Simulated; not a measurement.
# ClLuO4Bi2, r2SCAN: a self-consistent calculation at fixed positions

Program: an electronic-structure code (development build), plane waves with its own PAW datasets. The cell is strained, with displaced atoms. It was generated, and needn't be a real material.

## Input

Lengths are in Å, energies in eV and positions fractional. Keys for the starting density, mixing and convergence are left out.

```yaml
crystal:
  lattice:
    - [3.605585, 0.060185, -0.009596]
    - [0.060185, 3.69235, -0.003786]
    - [-0.022227, -0.008769, 8.702027]
  atoms:
    - { symbol: Cl, position: [0.032249, 0.040016, 0.488297] }
    - { symbol: Lu, position: [0.994574, 0.04427, 0.998629] }
    - { symbol: O, position: [0.453272, 0.027575, 0.854773] }
    - { symbol: O, position: [0.978836, 0.491117, 0.852619] }
    - { symbol: O, position: [0.5657, 0.997699, 0.16121] }
    - { symbol: O, position: [0.995061, 0.515467, 0.148858] }
    - { symbol: Bi, position: [0.487093, 0.450417, 0.71787] }
    - { symbol: Bi, position: [0.482263, 0.509173, 0.285027] }
kpoints:
  mp_grid: { grid: [5, 5, 2], shift: [0.0, 0.0, 0.0] }
magnetization:
  spin_polarized: false
scf:
  occupations: { method: cold, width: 0.0798 }
  lower_state_search: "off"
hamiltonian:
  pseudopotentials: { kind: paw }
  xc: r2scan
basis:
  ecutwfc: 500
```

## Result

- Free energy: -42928.9237 eV per cell, -5366.1155 eV per atom (its zero depends on the PAW datasets)
- Energy extrapolated to zero smearing: -42928.9237 eV per cell
- Valence electrons: 86
- k-points at the start of the run: 26
- Spin: not polarised

Electrons near each atom are the smooth valence density's integral over a sphere (radii in Å: Cl 1.28, Lu 1.40, O 0.95, Bi 1.40). The spheres may overlap, only waves up to 11 Å⁻¹ are summed, and the values aren't ionic charges.

| Atom | Electrons |
|---|---|
| Cl 1 | 6.28 |
| Lu 2 | 23.38 |
| O 3 | 5.89 |
| O 4 | 5.86 |
| O 5 | 5.84 |
| O 6 | 5.84 |
| Bi 7 | 12.99 |
| Bi 8 | 12.93 |

Long-wave Fourier components of the smooth valence density, as its integral over the cell times exp(-iG·r), in electrons:

| h k l | d, Å | Re | Im |
|---|---|---|---|
| 0 0 1 | 8.702 | 25.1 | -0.63 |
| 0 0 2 | 4.351 | -0.51 | 1.85 |
| 0 1 0 | 3.691 | 4.33 | -9.27 |
| 1 0 0 | 3.604 | 5.41 | -0.63 |
| 0 1 -1 | 3.400 | 12.9 | -3.87 |
| 0 1 1 | 3.396 | 21.6 | -4.09 |
| 1 0 -1 | 3.336 | 16.6 | 2.58 |
| 1 0 1 | 3.324 | 20.7 | 2.30 |
| 0 0 3 | 2.901 | 5.71 | 0.88 |
| 0 1 -2 | 2.817 | 31.0 | -4.16 |
| 0 1 2 | 2.812 | 32.1 | -3.04 |
| 1 0 -2 | 2.783 | 30.4 | 0.51 |
| 1 0 2 | 2.768 | 35.3 | 0.56 |
| 1 1 0 | 2.622 | 14.8 | -1.57 |

This state isn't known to be the ground state.
